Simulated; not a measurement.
# YbIn3, PBE: a self-consistent calculation at fixed positions

Program: an electronic-structure code (development build), plane waves with its own PAW datasets. The cell is strained, with displaced atoms. It was generated, and needn't be a real material.

## Input

Lengths are in Å, energies in eV and positions fractional. Keys for the starting density, mixing and convergence are left out.

```yaml
crystal:
  lattice:
    - [4.420739, -0.014025, -0.020234]
    - [-0.014025, 4.470217, 0.016355]
    - [-0.020234, 0.016355, 4.523987]
  atoms:
    - { symbol: Yb, position: [0.013092, 0.988722, 0.991878] }
    - { symbol: In, position: [0.984496, 0.497264, 0.514694] }
    - { symbol: In, position: [0.502285, 0.020784, 0.48918] }
    - { symbol: In, position: [0.55214, 0.534014, 0.967146] }
kpoints:
  mp_grid: { grid: [4, 4, 4], shift: [0.5, 0.5, 0.5] }
magnetization:
  spin_polarized: false
scf:
  occupations: { method: fermi_dirac }
  lower_state_search: "off"
hamiltonian:
  pseudopotentials: { kind: paw }
  xc: pbe
basis:
  ecutwfc: 420
```

## Result

- Free energy: -30589.4351 eV per cell, -7647.3588 eV per atom (its zero depends on the PAW datasets)
- Energy extrapolated to zero smearing: -30589.3880 eV per cell
- Valence electrons: 63
- k-points at the start of the run: 32
- Spin: not polarised

Electrons near each atom are the smooth valence density's integral over a sphere (radii in Å: Yb 1.40, In 1.40). The spheres may overlap, only waves up to 11 Å⁻¹ are summed, and the values aren't ionic charges.

| Atom | Electrons |
|---|---|
| Yb 1 | 22.19 |
| In 2 | 11.59 |
| In 3 | 11.56 |
| In 4 | 11.61 |

Long-wave Fourier components of the smooth valence density, as the integral over the cell of the density times exp(-iG·r), in electrons:

| h k l | d, Å | Re | Im |
|---|---|---|---|
| 0 0 1 | 4.524 | 9.75 | 3.29 |
| 0 1 0 | 4.470 | 9.99 | 2.06 |
| 1 0 0 | 4.420 | 10.3 | 2.65 |
| 0 1 1 | 3.191 | 8.87 | 2.05 |
| 1 0 -1 | 3.176 | 10.1 | -0.35 |
| 0 1 -1 | 3.168 | 9.78 | 6.02 |
| 1 -1 0 | 3.153 | 8.80 | -5.03 |
| 1 0 1 | 3.147 | 8.99 | 0.84 |
| 1 1 0 | 3.133 | 7.95 | -3.99 |
| 1 -1 -1 | 2.601 | 33.8 | -3.64 |
| 1 1 -1 | 2.577 | 32.2 | -5.37 |
| 1 1 1 | 2.574 | 33.9 | -1.90 |
| 1 -1 1 | 2.573 | 34.0 | 0.20 |
| 0 0 2 | 2.262 | 29.4 | 3.35 |

This state isn't known to be the ground state.
